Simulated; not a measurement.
# Pd2BaC2, r2SCAN: a self-consistent calculation at fixed positions

Program: an electronic-structure code (development build), plane waves with its own PAW datasets. The cell is a known structure type with other elements put in, at an estimated volume. It was generated, and needn't be a real material.

## Input

Lengths are in Å, energies in eV and positions fractional. Keys for the starting density, mixing and convergence are left out.

```yaml
crystal:
  lattice:
    - [0.0, 3.917207, 0.0]
    - [3.917207, 0.0, 0.0]
    - [1.958603, 1.958603, -5.628171]
  atoms:
    - { symbol: Pd, position: [0.75, 0.25, 0.5] }
    - { symbol: Pd, position: [0.25, 0.75, 0.5] }
    - { symbol: Ba, position: [0.0, 0.0, 0.0] }
    - { symbol: C, position: [0.319, 0.319, 0.362] }
    - { symbol: C, position: [0.681, 0.681, 0.638] }
kpoints:
  mp_grid: { grid: [5, 5, 3], shift: [0.0, 0.0, 0.0] }
magnetization:
  spin_polarized: false
scf:
  occupations: { method: fermi_dirac, width: 0.0593 }
  lower_state_search: "off"
hamiltonian:
  pseudopotentials: { kind: paw }
  xc: r2scan
basis:
  ecutwfc: 500
```

## Result

- Free energy: -20436.4150 eV per cell, -4087.2830 eV per atom (its zero depends on the PAW datasets)
- Energy extrapolated to zero smearing: -20436.3979 eV per cell
- Valence electrons: 54
- k-points at the start of the run: 24
- Spin: not polarised

Electrons near each atom are the smooth valence density's integral over a sphere (radii in Å: Pd 1.40, Ba 1.40, C 1.06). The spheres may overlap, only waves up to 11 Å⁻¹ are summed, and the values aren't ionic charges.

| Atom | Electrons |
|---|---|
| Pd 1 | 17.80 |
| Pd 2 | 17.80 |
| Ba 3 | 7.37 |
| C 4 | 3.67 |
| C 5 | 3.67 |

Long-wave Fourier components of the smooth valence density, as its integral over the cell times exp(-iG·r), in electrons:

| h k l | d, Å | Re | Im |
|---|---|---|---|
| 0 0 1 | 5.628 | -28.9 | 0.00 |
| 0 1 0 | 3.700 | 2.23 | 0.00 |
| 0 1 1 | 3.700 | 2.23 | 0.00 |
| 1 0 0 | 3.700 | 2.23 | 0.00 |
| 1 0 1 | 3.700 | 2.23 | 0.00 |
| 0 0 2 | 2.814 | 23.9 | 0.00 |
| 1 1 1 | 2.770 | -14.5 | 0.00 |
| 1 -1 0 | 2.770 | -14.5 | 0.00 |
| 0 1 2 | 2.710 | 6.64 | 0.00 |
| 0 1 -1 | 2.710 | 6.64 | 0.00 |
| 1 0 2 | 2.710 | 6.64 | 0.00 |
| 1 0 -1 | 2.710 | 6.64 | 0.00 |
| 1 1 0 | 2.485 | 19.6 | 0.00 |
| 1 1 2 | 2.485 | 19.6 | 0.00 |

This state isn't known to be the ground state.
